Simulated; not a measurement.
# CsPbBr3, PBE: a self-consistent calculation at fixed positions

Program: an electronic-structure code (development build), plane waves with its own PAW datasets. The cell is a known structure type with other elements put in, then strained and with its atoms displaced. It was generated, and needn't be a real material.

## Input

Lengths are in Å, energies in eV and positions fractional. Keys for the starting density, mixing and convergence are left out.

```yaml
crystal:
  lattice:
    - [6.071417, 0.029513, -0.022201]
    - [0.029513, 5.866259, -0.012816]
    - [-0.022201, -0.012816, 5.944723]
  atoms:
    - { symbol: Cs, position: [0.942765, 0.026307, 0.999279] }
    - { symbol: Pb, position: [0.476393, 0.474928, 0.520154] }
    - { symbol: Br, position: [0.019872, 0.472697, 0.475117] }
    - { symbol: Br, position: [0.460912, 0.023564, 0.496576] }
    - { symbol: Br, position: [0.456573, 0.521711, 0.998117] }
kpoints:
  mp_grid: { grid: [3, 3, 3], shift: [0.5, 0.0, 0.0] }
magnetization:
  spin_polarized: false
scf:
  occupations: { method: fermi_dirac }
  lower_state_search: "off"
hamiltonian:
  pseudopotentials: { kind: paw }
  xc: pbe
basis:
  ecutwfc: 420
```

## Result

- Free energy: -25933.0528 eV per cell, -5186.6106 eV per atom (its zero depends on the PAW datasets)
- Energy extrapolated to zero smearing: -25933.0528 eV per cell
- Valence electrons: 44
- k-points at the start of the run: 14
- Spin: not polarised

Electrons near each atom are the smooth valence density's integral over a sphere (radii in Å: Cs 1.40, Pb 1.40, Br 1.40). The spheres may overlap, only waves up to 11 Å⁻¹ are summed, and the values aren't ionic charges.

| Atom | Electrons |
|---|---|
| Cs 1 | 6.66 |
| Pb 2 | 11.91 |
| Br 3 | 6.08 |
| Br 4 | 6.11 |
| Br 5 | 6.07 |

Long-wave Fourier components of the smooth valence density, as its integral over the cell times exp(-iG·r), in electrons:

| h k l | d, Å | Re | Im |
|---|---|---|---|
| 1 0 0 | 6.071 | -10.7 | -3.07 |
| 0 0 1 | 5.945 | -10.5 | 0.52 |
| 0 1 0 | 5.866 | -10.6 | -3.87 |
| 1 0 -1 | 4.263 | 9.67 | 5.49 |
| 1 1 0 | 4.239 | 9.53 | 3.83 |
| 1 0 1 | 4.232 | 9.77 | 1.72 |
| 1 -1 0 | 4.198 | 9.56 | 3.77 |
| 0 1 -1 | 4.184 | 9.69 | 3.38 |
| 0 1 1 | 4.167 | 9.74 | 2.09 |
| 1 1 -1 | 3.465 | 6.92 | -2.49 |
| 1 1 1 | 3.438 | 6.10 | 0.95 |
| 1 -1 -1 | 3.432 | 4.81 | 2.02 |
| 1 -1 1 | 3.426 | 5.00 | 5.45 |
| 2 0 0 | 3.035 | 17.5 | 6.30 |

This state isn't known to be the ground state.
